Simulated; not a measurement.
# In4Os, a composed functional: a self-consistent calculation at fixed positions

Program: an electronic-structure code (development build), plane waves with its own PAW datasets. The cell is a slab in vacuum. It was generated, and needn't be a real material.

## Input

Lengths are in Å, energies in eV and positions fractional. Keys for the starting density, mixing and convergence are left out.

```yaml
crystal:
  lattice:
    - [5.686106, 0.0, 0.0]
    - [0.925583, 7.118284, 0.0]
    - [0.0, 0.0, 19.26505661]
  atoms:
    - { symbol: In, position: [0.783926, 0.976555, 0.49906853] }
    - { symbol: In, position: [0.162673, 0.244668, 0.4436191] }
    - { symbol: Os, position: [0.978848, 0.255579, 0.55878666] }
    - { symbol: In, position: [0.267174, 0.772449, 0.44121334] }
    - { symbol: In, position: [0.684784, 0.464177, 0.50669025] }
kpoints:
  mp_grid: { grid: [3, 3, 1], shift: [0.5, 0.5, 0.0] }
magnetization:
  spin_polarized: false
scf:
  occupations: { method: fermi_dirac }
  lower_state_search: "off"
hamiltonian:
  pseudopotentials: { kind: paw }
  xc: { exchange: { b88: 0.44, rpw86: 0.56 }, correlation: pbe }
efield:
  axis: 3
  dipole_correction: true
basis:
  ecutwfc: 420
```

## Result

- Free energy: -33971.2859 eV per cell, -6794.2572 eV per atom (its zero depends on the PAW datasets)
- Energy extrapolated to zero smearing: -33971.2393 eV per cell
- Valence electrons: 68
- k-points at the start of the run: 5
- Spin: not polarised

Electrons near each atom are the smooth valence density's integral over a sphere (radii in Å: In 1.40, Os 1.40). The spheres may overlap, only waves up to 11 Å⁻¹ are summed, and the values aren't ionic charges.

| Atom | Electrons |
|---|---|
| In 1 | 11.39 |
| In 2 | 11.54 |
| Os 3 | 14.87 |
| In 4 | 11.27 |
| In 5 | 11.63 |

Long-wave Fourier components of the smooth valence density, as its integral over the cell times exp(-iG·r), in electrons:

| h k l | d, Å | Re | Im |
|---|---|---|---|
| 0 0 1 | 19.265 | -64.1 | -2.88 |
| 0 0 2 | 9.633 | 53.7 | 5.06 |
| 0 1 0 | 7.118 | 1.64 | -15.5 |
| 0 1 1 | 6.677 | 3.76 | 13.0 |
| 0 1 -1 | 6.677 | -6.82 | 15.8 |
| 0 0 3 | 6.422 | -39.3 | -6.14 |
| 0 1 2 | 5.725 | -8.26 | -8.64 |
| 0 1 -2 | 5.725 | 10.7 | -13.9 |
| 1 0 0 | 5.639 | 15.9 | 2.37 |
| 1 0 1 | 5.412 | -22.5 | -0.47 |
| 1 0 -1 | 5.412 | -6.47 | -6.51 |
| 1 0 2 | 4.866 | 25.2 | 1.15 |
| 1 0 -2 | 4.866 | -3.65 | 11.9 |
| 0 0 4 | 4.816 | 24.2 | 6.08 |

This state isn't known to be the ground state.
